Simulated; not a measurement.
# Gd2Sb4Ba2As, PBE: a self-consistent calculation at fixed positions

Program: an electronic-structure code (development build), plane waves with its own PAW datasets. The cell is a crystal's, with a point defect. It was generated, and needn't be a real material.

## Input

Lengths are in Å, energies in eV and positions fractional. Keys for the starting density, mixing and convergence are left out.

```yaml
crystal:
  lattice:
    - [-0.002391, 4.837578, 0.001644]
    - [4.835451, -0.002391, 0.002956]
    - [2.408589, 2.413176, -12.9873]
  atoms:
    - { symbol: Gd, position: [0.783147, 0.217732, 0.502997] }
    - { symbol: Gd, position: [0.251214, 0.778777, 0.495086] }
    - { symbol: Sb, position: [0.487417, 0.97989, 0.997663] }
    - { symbol: Sb, position: [0.983151, 0.514395, 0.992451] }
    - { symbol: Sb, position: [0.283369, 0.290364, 0.367541] }
    - { symbol: Sb, position: [0.684191, 0.679954, 0.641945] }
    - { symbol: Ba, position: [0.094901, 0.102223, 0.775763] }
    - { symbol: Ba, position: [0.851762, 0.877772, 0.225302] }
    - { symbol: As, position: [0.386918, 0.471555, 0.169504] }
kpoints:
  mp_grid: { grid: [4, 4, 2], shift: [0.0, 0.0, 0.5] }
magnetization:
  spin_polarized: false
scf:
  occupations: { method: fermi_dirac }
  lower_state_search: "off"
hamiltonian:
  pseudopotentials: { kind: paw }
  xc: pbe
basis:
  ecutwfc: 420
```

## Result

- Free energy: -61348.3046 eV per cell, -6816.4783 eV per atom (its zero depends on the PAW datasets)
- Energy extrapolated to zero smearing: -61347.4347 eV per cell
- Valence electrons: 131
- k-points at the start of the run: 16
- Spin: not polarised

Electrons near each atom are the smooth valence density's integral over a sphere (radii in Å: Gd 1.40, Sb 1.40, Ba 1.40, As 1.40). The spheres may overlap, only waves up to 11 Å⁻¹ are summed, and the values aren't ionic charges.

| Atom | Electrons |
|---|---|
| Gd 1 | 16.04 |
| Gd 2 | 16.02 |
| Sb 3 | 12.94 |
| Sb 4 | 12.93 |
| Sb 5 | 13.43 |
| Sb 6 | 13.27 |
| Ba 7 | 7.33 |
| Ba 8 | 7.36 |
| As 9 | 13.93 |

Long-wave Fourier components of the smooth valence density, as its integral over the cell times exp(-iG·r), in electrons:

| h k l | d, Å | Re | Im |
|---|---|---|---|
| 0 0 1 | 12.990 | -14.6 | -11.6 |
| 0 0 2 | 6.495 | 31.9 | -9.26 |
| 1 0 0 | 4.756 | -5.23 | -7.38 |
| 1 0 1 | 4.755 | -18.2 | 6.05 |
| 0 1 0 | 4.755 | -5.74 | 0.29 |
| 0 1 1 | 4.753 | -15.2 | 11.6 |
| 0 0 3 | 4.330 | -2.47 | 0.66 |
| 1 0 -1 | 4.224 | 14.9 | -9.89 |
| 0 1 -1 | 4.224 | 5.66 | -6.40 |
| 1 0 2 | 4.222 | 19.3 | 12.6 |
| 0 1 2 | 4.220 | 24.6 | 13.3 |
| 0 1 -2 | 3.542 | -12.3 | -8.77 |
| 1 0 -2 | 3.542 | -13.9 | -8.18 |
| 1 0 3 | 3.539 | -19.3 | 6.83 |

This state isn't known to be the ground state.
